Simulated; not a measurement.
# K4HgPd2, r2SCAN: a self-consistent calculation at fixed positions

Program: an electronic-structure code (development build), plane waves with its own PAW datasets. The cell is a known structure type with other elements put in, at an estimated volume. It was generated, and needn't be a real material.

## Input

Lengths are in Å, energies in eV and positions fractional. Keys for the starting density, mixing and convergence are left out.

```yaml
crystal:
  lattice:
    - [2.78330578, 4.82082754, 0.0]
    - [-2.78330578, 4.82082754, 0.0]
    - [0.0, -3.21388172, 8.82680481]
  atoms:
    - { symbol: K, position: [0.3891, 0.3891, 0.1673] }
    - { symbol: K, position: [0.6109, 0.6109, 0.8327] }
    - { symbol: Hg, position: [0.0, 0.0, 0.0] }
    - { symbol: Pd, position: [0.0883, 0.0883, 0.2649] }
    - { symbol: Pd, position: [0.9117, 0.9117, 0.7351] }
    - { symbol: K, position: [0.208, 0.208, 0.624] }
    - { symbol: K, position: [0.792, 0.792, 0.376] }
kpoints:
  mp_grid: { grid: [4, 4, 2], shift: [0.0, 0.0, 0.5] }
magnetization:
  spin_polarized: false
scf:
  occupations: { method: fermi_dirac }
  lower_state_search: "off"
hamiltonian:
  pseudopotentials: { kind: paw }
  xc: r2scan
basis:
  ecutwfc: 500
```

## Result

- Free energy: -33968.3964 eV per cell, -4852.6281 eV per atom (its zero depends on the PAW datasets)
- Energy extrapolated to zero smearing: -33968.3508 eV per cell
- Valence electrons: 92
- k-points at the start of the run: 10
- Spin: not polarised

Electrons near each atom are the smooth valence density's integral over a sphere (radii in Å: K 1.40, Hg 1.40, Pd 1.40). The spheres may overlap, only waves up to 11 Å⁻¹ are summed, and the values aren't ionic charges.

| Atom | Electrons |
|---|---|
| K 1 | 7.85 |
| K 2 | 7.85 |
| Hg 3 | 18.93 |
| Pd 4 | 17.42 |
| Pd 5 | 17.42 |
| K 6 | 7.86 |
| K 7 | 7.86 |

Long-wave Fourier components of the smooth valence density, as its integral over the cell times exp(-iG·r), in electrons:

| h k l | d, Å | Re | Im |
|---|---|---|---|
| 0 0 1 | 8.827 | 12.1 | 0.00 |
| 0 1 0 | 4.743 | 35.3 | 0.00 |
| 1 1 -1 | 4.743 | 35.3 | 0.00 |
| 1 0 0 | 4.743 | 35.3 | 0.00 |
| 0 1 -1 | 4.530 | 20.2 | 0.00 |
| 1 1 0 | 4.530 | 20.2 | 0.00 |
| 1 0 -1 | 4.530 | 20.2 | 0.00 |
| 0 0 2 | 4.413 | -19.7 | 0.00 |
| 0 1 1 | 3.897 | -7.28 | 0.00 |
| 1 0 1 | 3.897 | -7.28 | 0.00 |
| 1 1 -2 | 3.897 | -7.27 | 0.00 |
| 1 1 1 | 3.565 | 11.5 | 0.00 |
| 0 1 -2 | 3.565 | 11.5 | 0.00 |
| 1 0 -2 | 3.565 | 11.5 | 0.00 |

This state isn't known to be the ground state.
